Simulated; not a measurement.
# CoFe, PBE: a self-consistent calculation at fixed positions

Program: an electronic-structure code (development build), plane waves with its own PAW datasets. The cell is a known structure type with other elements put in, at an estimated volume. It was generated, and needn't be a real material.

## Input

Lengths are in Å, energies in eV and positions fractional. Keys for the starting density, mixing and convergence are left out.

```yaml
crystal:
  lattice:
    - [2.53826242, 0.0, 0.0]
    - [0.0, 2.53826242, 0.0]
    - [0.0, 0.0, 3.58964513]
  atoms:
    - { symbol: Co, position: [0.0, 0.0, 0.0], spin: 1.72, spin_axis: [0.0, 0.0, 1.0] }
    - { symbol: Fe, position: [0.5, 0.5, 0.5], spin: 2.3, spin_axis: [0.37532, 0.0, -0.9269] }
kpoints:
  mp_grid: { grid: [7, 7, 5], shift: [0.5, 0.5, 0.0] }
magnetization:
  noncollinear: true
  spin_orbit: false
scf:
  occupations: { method: fermi_dirac, width: 0.1124 }
hamiltonian:
  pseudopotentials: { kind: paw }
  xc: pbe
basis:
  ecutwfc: 420
```

## Result

The moments were held by a constraint that the input above leaves out: spin_locking {"lock_directions": true}.

- Free energy: -9606.4059 eV per cell, -4803.2030 eV per atom (its zero depends on the PAW datasets)
- Energy extrapolated to zero smearing: -9606.3291 eV per cell
- Valence electrons: 33
- k-points at the start of the run: 30
- Spin: spinor wavefunctions
- Total spin moment of the cell: about (0.9, 0.0, -2.1) μB

Electrons near each atom are the smooth valence density's integral over a sphere (radii in Å: Co 1.39, Fe 1.40). The spheres may overlap, only waves up to 11 Å⁻¹ are summed, and the values aren't ionic charges. The spin moments are the program's own, under a smooth weight round each atom that overlaps its neighbours', so an atom can show some of a neighbour's spin and they needn't add up to the total.

| Atom | Electrons | Spin moment (x, y, z), μB |
|---|---|---|
| Co 1 | 16.92 | 0.01, 0.00, -0.03 |
| Fe 2 | 15.90 | 0.85, 0.00, -2.10 |

Long-wave Fourier components of the smooth valence density, as its integral over the cell times exp(-iG·r), in electrons:

| h k l | d, Å | Re | Im |
|---|---|---|---|
| 0 0 1 | 3.590 | 1.16 | 0.00 |
| 0 1 0 | 2.538 | 1.20 | 0.00 |
| 1 0 0 | 2.538 | 1.20 | 0.00 |
| 0 1 1 | 2.072 | 18.4 | 0.00 |
| 0 1 -1 | 2.072 | 18.4 | 0.00 |
| 1 0 1 | 2.072 | 18.4 | 0.00 |
| 1 0 -1 | 2.072 | 18.4 | 0.00 |
| 1 1 0 | 1.795 | 16.0 | 0.00 |
| 1 -1 0 | 1.795 | 16.0 | 0.00 |
| 0 0 2 | 1.795 | 16.1 | 0.00 |
| 1 1 1 | 1.605 | 1.16 | 0.00 |
| 1 1 -1 | 1.605 | 1.16 | 0.00 |
| 1 -1 1 | 1.605 | 1.16 | 0.00 |
| 1 -1 -1 | 1.605 | 1.16 | 0.00 |
